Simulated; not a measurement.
# GaHSiCa, a composed functional: a self-consistent calculation at fixed positions

Program: an electronic-structure code (development build), plane waves with its own PAW datasets. The cell is a known structure type with other elements put in, at an estimated volume. It was generated, and needn't be a real material.

## Input

Lengths are in Å, energies in eV and positions fractional. Keys for the starting density, mixing and convergence are left out.

```yaml
crystal:
  lattice:
    - [2.076266, 3.596194, 0.0]
    - [-2.076266, 3.596194, 0.0]
    - [0.0, 0.0, 4.801388]
  atoms:
    - { symbol: Ga, position: [0.6667, 0.6666, 0.5652] }
    - { symbol: H, position: [0.6667, 0.6666, 0.9293] }
    - { symbol: Si, position: [0.3333, 0.3334, 0.4243] }
    - { symbol: Ca, position: [0.0, 0.0, 0.0] }
kpoints:
  mp_grid: { grid: [3, 3, 2], shift: [0, 0, 0] }
magnetization:
  spin_polarized: false
scf:
  occupations: { method: fermi_dirac }
hamiltonian:
  pseudopotentials: { kind: paw }
  xc:
    exchange: pbe
    correlation: pbe
    exx: { coeff: 0.47, omega: 0.114 }
basis:
  ecutwfc: 420
```

## Result

The hybrid ran on the mesh above. Its free energy and density were then corrected to a 5×5×4 mesh, by adding the change that a PBE run showed between the two meshes.

- Free energy: -6256.7526 eV per cell, -1564.1881 eV per atom (its zero depends on the PAW datasets)
- Valence electrons: 28
- k-points at the start of the run: 8
- Spin: not polarised

Electrons near each atom are the smooth valence density's integral over a sphere (radii in Å: Ga 1.40, H 0.66, Si 1.40, Ca 1.40). The spheres may overlap, only waves up to 11 Å⁻¹ are summed, and the values aren't ionic charges.

| Atom | Electrons |
|---|---|
| Ga 1 | 12.22 |
| H 2 | 0.68 |
| Si 3 | 3.37 |
| Ca 4 | 8.34 |

Long-wave Fourier components of the smooth valence density, as its integral over the cell times exp(-iG·r), in electrons:

| h k l | d, Å | Re | Im |
|---|---|---|---|
| 0 0 1 | 4.801 | -4.03 | 3.60 |
| 0 1 0 | 3.596 | 0.06 | 7.78 |
| 1 0 0 | 3.596 | 0.07 | 7.78 |
| 1 1 0 | 3.596 | 0.07 | -7.78 |
| 0 1 1 | 2.878 | 5.80 | -7.49 |
| 0 1 -1 | 2.878 | 13.2 | -4.11 |
| 1 0 1 | 2.878 | 5.80 | -7.50 |
| 1 0 -1 | 2.878 | 13.2 | -4.11 |
| 1 1 1 | 2.878 | 13.2 | 4.11 |
| 1 1 -1 | 2.878 | 5.80 | 7.50 |
| 0 0 2 | 2.401 | 10.6 | -5.08 |
| 1 -1 0 | 2.076 | 11.4 | 0.00 |
| 1 2 0 | 2.076 | 11.4 | 0.00 |
| 2 1 0 | 2.076 | 11.4 | 0.00 |

This state isn't known to be the ground state.
